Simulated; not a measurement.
# Sr3Hf3O9H3Si3Ga3Ca3, r2SCAN: a self-consistent calculation at fixed positions

Program: an electronic-structure code (development build), plane waves with its own PAW datasets. The cell is a stack of two films. It was generated, and needn't be a real material.

## Input

Lengths are in Å, energies in eV and positions fractional. Keys for the starting density, mixing and convergence are left out.

```yaml
crystal:
  lattice:
    - [5.15604, -0.004192, 0.030701]
    - [-0.003253, 4.029218, 0.002752]
    - [0.113661, 0.013131, 19.13063]
  atoms:
    - { symbol: Sr, position: [0.723369, 0.792926, 0.120178] }
    - { symbol: Sr, position: [0.214264, 0.802116, 0.282318] }
    - { symbol: Sr, position: [0.71488, 0.798334, 0.444016] }
    - { symbol: Hf, position: [0.220097, 0.298969, 0.119933] }
    - { symbol: Hf, position: [0.711157, 0.295745, 0.282124] }
    - { symbol: Hf, position: [0.21626, 0.301299, 0.445591] }
    - { symbol: O, position: [0.464976, 0.297991, 0.041115] }
    - { symbol: O, position: [0.970427, 0.298343, 0.199262] }
    - { symbol: O, position: [0.47452, 0.290427, 0.362325] }
    - { symbol: O, position: [0.216642, 0.797006, 0.122398] }
    - { symbol: O, position: [0.717055, 0.788887, 0.280964] }
    - { symbol: O, position: [0.217505, 0.794388, 0.444271] }
    - { symbol: O, position: [0.958491, 0.304868, 0.041321] }
    - { symbol: O, position: [0.468078, 0.30133, 0.198992] }
    - { symbol: O, position: [0.965226, 0.297698, 0.361938] }
    - { symbol: H, position: [0.185583, 0.34228, 0.515027] }
    - { symbol: H, position: [0.190395, 0.832983, 0.682045] }
    - { symbol: H, position: [0.186012, 0.349164, 0.846598] }
    - { symbol: Si, position: [0.690617, 0.849763, 0.573553] }
    - { symbol: Si, position: [0.692369, 0.347014, 0.736744] }
    - { symbol: Si, position: [0.693476, 0.853991, 0.903202] }
    - { symbol: Ga, position: [0.815922, 0.349706, 0.517783] }
    - { symbol: Ga, position: [0.810046, 0.838394, 0.683062] }
    - { symbol: Ga, position: [0.814058, 0.34711, 0.8473] }
    - { symbol: Ca, position: [0.265357, 0.343171, 0.627444] }
    - { symbol: Ca, position: [0.259798, 0.84639, 0.792197] }
    - { symbol: Ca, position: [0.264904, 0.358327, 0.959854] }
kpoints:
  mp_grid: { grid: [4, 5, 1], shift: [0.0, 0.5, 0.5] }
magnetization:
  spin_polarized: false
scf:
  occupations: { method: gaussian, width: 0.2217 }
  lower_state_search: "off"
hamiltonian:
  pseudopotentials: { kind: paw }
  xc: r2scan
basis:
  ecutwfc: 500
```

## Result

- Free energy: -81801.1683 eV per cell, -3029.6729 eV per atom (its zero depends on the PAW datasets)
- Energy extrapolated to zero smearing: -81801.1159 eV per cell
- Valence electrons: 246
- k-points at the start of the run: 11
- Spin: not polarised

Electrons near each atom are the smooth valence density's integral over a sphere (radii in Å: Sr 1.40, Hf 1.40, O 0.95, H 0.66, Si 1.40, Ga 1.40, Ca 1.40). The spheres may overlap, only waves up to 11 Å⁻¹ are summed, and the values aren't ionic charges.

| Atom | Electrons |
|---|---|
| Sr 1 | 8.04 |
| Sr 2 | 8.04 |
| Sr 3 | 8.46 |
| Hf 4 | 25.04 |
| Hf 5 | 24.88 |
| Hf 6 | 25.04 |
| O 7 | 5.79 |
| O 8 | 5.83 |
| O 9 | 5.83 |
| O 10 | 5.86 |
| O 11 | 5.86 |
| O 12 | 5.83 |
| O 13 | 5.65 |
| O 14 | 5.83 |
| O 15 | 5.79 |
| H 16 | 1.12 |
| H 17 | 0.68 |
| H 18 | 0.68 |
| Si 19 | 3.77 |
| Si 20 | 3.59 |
| Si 21 | 3.18 |
| Ga 22 | 12.77 |
| Ga 23 | 12.51 |
| Ga 24 | 12.46 |
| Ca 25 | 8.45 |
| Ca 26 | 8.46 |
| Ca 27 | 8.99 |

Long-wave Fourier components of the smooth valence density, as its integral over the cell times exp(-iG·r), in electrons:

| h k l | d, Å | Re | Im |
|---|---|---|---|
| 0 0 1 | 19.130 | -16.3 | -54.3 |
| 0 0 2 | 9.565 | -5.33 | -0.69 |
| 0 0 3 | 6.377 | -19.6 | -25.1 |
| 1 0 0 | 5.156 | 12.7 | -6.80 |
| 1 0 1 | 4.993 | -12.4 | -6.25 |
| 1 0 -1 | 4.963 | 4.18 | -18.1 |
| 0 0 4 | 4.782 | -5.00 | 1.91 |
| 1 0 2 | 4.561 | -6.94 | -37.2 |
| 1 0 -2 | 4.516 | 22.4 | -31.2 |
| 1 0 3 | 4.033 | -58.1 | 9.24 |
| 0 1 0 | 4.029 | -28.3 | -68.1 |
| 1 0 -3 | 3.986 | 32.9 | 29.3 |
| 0 1 1 | 3.944 | -37.6 | 8.10 |
| 0 1 -1 | 3.942 | 35.0 | -13.7 |

This state isn't known to be the ground state.
